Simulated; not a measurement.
# Hf2Si2Se2, r2SCANh: a self-consistent calculation at fixed positions

Program: an electronic-structure code (development build), plane waves with its own PAW datasets. The cell is strained, with displaced atoms. It was generated, and needn't be a real material.

## Input

Lengths are in Å, energies in eV and positions fractional. Keys for the starting density, mixing and convergence are left out.

```yaml
crystal:
  lattice:
    - [3.683428, 0.000761, 0.000115]
    - [0.000761, 3.683537, 0.001426]
    - [0.000263, 0.003269, 8.443935]
  atoms:
    - { symbol: Hf, position: [0.029078, 0.487914, 0.261843] }
    - { symbol: Hf, position: [0.491762, 0.974419, 0.756268] }
    - { symbol: Si, position: [0.005115, 0.989057, 0.999439] }
    - { symbol: Si, position: [0.556432, 0.504195, 0.004152] }
    - { symbol: Se, position: [0.998806, 0.520107, 0.610738] }
    - { symbol: Se, position: [0.494321, 0.021183, 0.379663] }
kpoints:
  mp_grid: { grid: [3, 3, 1], shift: [0, 0, 0] }
magnetization:
  spin_polarized: false
scf:
  occupations: { method: fermi_dirac }
hamiltonian:
  pseudopotentials: { kind: paw }
  xc: r2scanh
basis:
  ecutwfc: 500
```

## Result

The hybrid ran on the mesh above. Its free energy and density were then corrected to a 5×5×2 mesh, by adding the change that an r2SCAN run showed between the two meshes.

- Free energy: -43702.3864 eV per cell, -7283.7311 eV per atom (its zero depends on the PAW datasets)
- Valence electrons: 92
- k-points at the start of the run: 5
- Spin: not polarised

Electrons near each atom are the smooth valence density's integral over a sphere (radii in Å: Hf 1.40, Si 1.40, Se 1.40). The spheres may overlap, only waves up to 11 Å⁻¹ are summed, and the values aren't ionic charges.

| Atom | Electrons |
|---|---|
| Hf 1 | 23.89 |
| Hf 2 | 23.86 |
| Si 3 | 3.55 |
| Si 4 | 3.53 |
| Se 5 | 15.18 |
| Se 6 | 15.24 |

Long-wave Fourier components of the smooth valence density, as its integral over the cell times exp(-iG·r), in electrons:

| h k l | d, Å | Re | Im |
|---|---|---|---|
| 0 0 1 | 8.444 | -16.6 | -0.71 |
| 0 0 2 | 4.222 | -33.8 | 4.79 |
| 0 1 0 | 3.683 | -0.21 | 1.74 |
| 1 0 0 | 3.683 | -0.19 | -4.36 |
| 0 1 1 | 3.377 | -3.86 | 21.9 |
| 1 0 1 | 3.376 | -5.24 | -20.3 |
| 1 0 -1 | 3.376 | 0.27 | 22.1 |
| 0 1 -1 | 3.375 | 9.03 | -21.1 |
| 0 0 3 | 2.815 | 15.0 | 0.80 |
| 0 1 2 | 2.777 | 1.49 | 18.2 |
| 1 0 2 | 2.776 | 2.67 | -15.4 |
| 1 0 -2 | 2.776 | 0.66 | 23.6 |
| 0 1 -2 | 2.775 | -3.82 | -20.5 |
| 1 1 0 | 2.605 | -49.2 | 0.24 |

This state isn't known to be the ground state.
